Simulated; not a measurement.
# Cr2F6, r2SCAN: a self-consistent calculation at fixed positions

Program: an electronic-structure code (development build), plane waves with its own PAW datasets. The cell is a known structure type with other elements put in, at an estimated volume. It was generated, and needn't be a real material.

## Input

Lengths are in Å, energies in eV and positions fractional. Keys for the starting density, mixing and convergence are left out.

```yaml
crystal:
  lattice:
    - [0.0, 3.91409605, 3.91409605]
    - [3.91409605, 0.0, 3.91409605]
    - [3.91409605, 3.91409605, 0.0]
  atoms:
    - { symbol: Cr, position: [0.0, 0.0, 0.0], spin: 3.0 }
    - { symbol: Cr, position: [0.5, 0.5, 0.5], spin: -3.0 }
    - { symbol: F, position: [0.75, 0.25, 0.25] }
    - { symbol: F, position: [0.25, 0.75, 0.75] }
    - { symbol: F, position: [0.25, 0.75, 0.25] }
    - { symbol: F, position: [0.75, 0.25, 0.75] }
    - { symbol: F, position: [0.25, 0.25, 0.75] }
    - { symbol: F, position: [0.75, 0.75, 0.25] }
kpoints:
  mp_grid: { grid: [4, 4, 4], shift: [0.0, 0.0, 0.0] }
magnetization:
  spin_polarized: true
scf:
  occupations: { method: fermi_dirac }
hamiltonian:
  pseudopotentials: { kind: paw }
  xc: r2scan
basis:
  ecutwfc: 500
```

## Result

- Free energy: -11630.8243 eV per cell, -1453.8530 eV per atom (its zero depends on the PAW datasets)
- Energy extrapolated to zero smearing: -11630.8243 eV per cell
- Valence electrons: 70
- k-points at the start of the run: 8
- Spin: collinear
- Total spin moment of the cell: about 0.0 μB

Electrons near each atom are the smooth valence density's integral over a sphere (radii in Å: Cr 1.40, F 0.96). The spheres may overlap, only waves up to 11 Å⁻¹ are summed, and the values aren't ionic charges. The spin moments are the program's own, from other spheres that don't overlap.

| Atom | Electrons | Spin moment, μB |
|---|---|---|
| Cr 1 | 13.67 | 2.44 |
| Cr 2 | 13.67 | -2.44 |
| F 3 | 6.76 | 0.00 |
| F 4 | 6.76 | 0.00 |
| F 5 | 6.76 | 0.00 |
| F 6 | 6.76 | 0.00 |
| F 7 | 6.76 | 0.00 |
| F 8 | 6.76 | 0.00 |

Long-wave Fourier components of the smooth valence density, as the integral over the cell of the density times exp(-iG·r), in electrons:

| h k l | d, Å | Re | Im |
|---|---|---|---|
| 0 1 1 | 3.914 | 33.1 | 0.00 |
| 1 0 1 | 3.914 | 33.1 | 0.00 |
| 1 1 0 | 3.914 | 33.1 | 0.00 |
| 1 2 1 | 2.768 | 6.82 | 0.00 |
| 2 1 1 | 2.768 | 6.82 | 0.00 |
| 0 1 -1 | 2.768 | 6.82 | 0.00 |
| 1 0 -1 | 2.768 | 6.82 | 0.00 |
| 1 1 2 | 2.768 | 6.82 | 0.00 |
| 1 -1 0 | 2.768 | 6.82 | 0.00 |
| 0 2 0 | 2.260 | -12.1 | 0.00 |
| 2 0 0 | 2.260 | -12.1 | 0.00 |
| 2 2 2 | 2.260 | -12.1 | 0.00 |
| 0 0 2 | 2.260 | -12.1 | 0.00 |
| 0 2 2 | 1.957 | 36.4 | 0.00 |

This state isn't known to be the ground state.
